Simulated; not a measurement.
# Sr2Bi6P5, RPBE: a self-consistent calculation at fixed positions

Program: an electronic-structure code (development build), plane waves with its own PAW datasets. The cell is a known structure type with other elements put in, at an estimated volume. It was generated, and needn't be a real material.

## Input

Lengths are in Å, energies in eV and positions fractional. Keys for the starting density, mixing and convergence are left out.

```yaml
crystal:
  lattice:
    - [0.0, 4.662334, 0.0]
    - [4.662334, 0.0, 0.0]
    - [2.331167, 2.331167, -13.960156]
  atoms:
    - { symbol: Sr, position: [0.35112, 0.35112, 0.29776] }
    - { symbol: Sr, position: [0.64888, 0.64888, 0.70224] }
    - { symbol: Bi, position: [0.05213, 0.55213, 0.89574] }
    - { symbol: Bi, position: [0.55213, 0.05213, 0.89574] }
    - { symbol: Bi, position: [0.94787, 0.44787, 0.10426] }
    - { symbol: Bi, position: [0.44787, 0.94787, 0.10426] }
    - { symbol: Bi, position: [0.75, 0.25, 0.5] }
    - { symbol: Bi, position: [0.25, 0.75, 0.5] }
    - { symbol: P, position: [0.5, 0.5, 0.0] }
    - { symbol: P, position: [0.10411, 0.10411, 0.79178] }
    - { symbol: P, position: [0.89589, 0.89589, 0.20822] }
    - { symbol: P, position: [0.19803, 0.19803, 0.60394] }
    - { symbol: P, position: [0.80197, 0.80197, 0.39606] }
kpoints:
  mp_grid: { grid: [4, 4, 2], shift: [0.5, 0.5, 0.5] }
magnetization:
  spin_polarized: false
scf:
  occupations: { method: fermi_dirac }
  lower_state_search: "off"
hamiltonian:
  pseudopotentials: { kind: paw }
  xc: rpbe
basis:
  ecutwfc: 420
```

## Result

- Free energy: -85362.6869 eV per cell, -6566.3605 eV per atom (its zero depends on the PAW datasets)
- Energy extrapolated to zero smearing: -85362.5556 eV per cell
- Valence electrons: 135
- k-points at the start of the run: 10
- Spin: not polarised

Electrons near each atom are the smooth valence density's integral over a sphere (radii in Å: Sr 1.40, Bi 1.40, P 1.39). The spheres may overlap, only waves up to 11 Å⁻¹ are summed, and the values aren't ionic charges.

| Atom | Electrons |
|---|---|
| Sr 1 | 8.03 |
| Sr 2 | 8.03 |
| Bi 3 | 13.01 |
| Bi 4 | 13.01 |
| Bi 5 | 13.01 |
| Bi 6 | 13.01 |
| Bi 7 | 12.97 |
| Bi 8 | 12.97 |
| P 9 | 4.75 |
| P 10 | 4.50 |
| P 11 | 4.50 |
| P 12 | 4.48 |
| P 13 | 4.48 |

Long-wave Fourier components of the smooth valence density, as its integral over the cell times exp(-iG·r), in electrons:

| h k l | d, Å | Re | Im |
|---|---|---|---|
| 0 0 1 | 13.960 | 11.0 | 0.00 |
| 0 0 2 | 6.980 | 25.0 | 0.00 |
| 0 0 3 | 4.653 | -27.6 | 0.00 |
| 0 1 0 | 4.599 | -3.97 | 0.00 |
| 0 1 1 | 4.599 | -3.97 | 0.00 |
| 1 0 0 | 4.599 | -3.97 | 0.00 |
| 1 0 1 | 4.599 | -3.97 | 0.00 |
| 0 1 2 | 4.168 | 1.64 | 0.00 |
| 0 1 -1 | 4.168 | 1.65 | 0.00 |
| 1 0 2 | 4.168 | 1.64 | 0.00 |
| 1 0 -1 | 4.168 | 1.65 | 0.00 |
| 0 1 3 | 3.579 | -2.02 | 0.00 |
| 0 1 -2 | 3.579 | -2.02 | 0.00 |
| 1 0 3 | 3.579 | -2.02 | 0.00 |

This state isn't known to be the ground state.
